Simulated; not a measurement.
# Te4Sb2Ag2, a composed functional: a self-consistent calculation at fixed positions

Program: an electronic-structure code (development build), plane waves with its own PAW datasets. The cell is strained, with displaced atoms. It was generated, and needn't be a real material.

## Input

Lengths are in Å, energies in eV and positions fractional. Keys for the starting density, mixing and convergence are left out.

```yaml
crystal:
  lattice:
    - [4.365457, -0.044044, -6.070413]
    - [0.001012, 4.357093, 0.031859]
    - [4.397903, 0.046068, 6.093356]
  atoms:
    - { symbol: Te, position: [0.001412, 0.996377, 0.007396] }
    - { symbol: Te, position: [0.503202, 0.996588, 0.498767] }
    - { symbol: Te, position: [0.998262, 0.504144, 0.496102] }
    - { symbol: Te, position: [0.49845, 0.502308, 0.002717] }
    - { symbol: Sb, position: [0.245756, 0.008641, 0.751024] }
    - { symbol: Sb, position: [0.754881, 0.991109, 0.255856] }
    - { symbol: Ag, position: [0.247023, 0.500065, 0.251027] }
    - { symbol: Ag, position: [0.753657, 0.490453, 0.754478] }
kpoints:
  mp_grid: { grid: [3, 4, 3], shift: [0.0, 0.0, 0.0] }
magnetization:
  spin_polarized: false
scf:
  occupations: { method: fermi_dirac, width: 0.1219 }
  lower_state_search: "off"
hamiltonian:
  pseudopotentials: { kind: paw }
  xc: { exchange: r2scan, correlation: pbesol }
basis:
  ecutwfc: 500
```

## Result

- Free energy: -56259.2669 eV per cell, -7032.4084 eV per atom (its zero depends on the PAW datasets)
- Energy extrapolated to zero smearing: -56259.1462 eV per cell
- Valence electrons: 132
- k-points at the start of the run: 19
- Spin: not polarised

Electrons near each atom are the smooth valence density's integral over a sphere (radii in Å: Te 1.40, Sb 1.40, Ag 1.40). The spheres may overlap, only waves up to 11 Å⁻¹ are summed, and the values aren't ionic charges.

| Atom | Electrons |
|---|---|
| Te 1 | 14.07 |
| Te 2 | 14.06 |
| Te 3 | 14.08 |
| Te 4 | 14.06 |
| Sb 5 | 12.89 |
| Sb 6 | 12.92 |
| Ag 7 | 17.89 |
| Ag 8 | 17.87 |

Long-wave Fourier components of the smooth valence density, as the integral over the cell of the density times exp(-iG·r), in electrons:

| h k l | d, Å | Re | Im |
|---|---|---|---|
| 0 0 1 | 7.128 | -0.03 | -1.36 |
| 1 0 0 | 7.092 | 1.47 | 0.17 |
| 1 0 -1 | 6.081 | 8.63 | -0.03 |
| 1 0 1 | 4.382 | -8.46 | -1.09 |
| 0 1 0 | 4.357 | -8.42 | 0.12 |
| 0 1 1 | 3.732 | 1.38 | -0.26 |
| 1 -1 0 | 3.726 | 0.24 | 0.02 |
| 0 1 -1 | 3.703 | -2.64 | -0.06 |
| 1 1 0 | 3.699 | -0.26 | 0.26 |
| 1 0 -2 | 3.687 | 0.03 | 0.42 |
| 2 0 -1 | 3.672 | 0.03 | 1.26 |
| 1 -1 -1 | 3.567 | -5.17 | 0.24 |
| 0 0 2 | 3.564 | -5.25 | 1.17 |
| 2 0 0 | 3.546 | -5.20 | 0.02 |

This state isn't known to be the ground state.
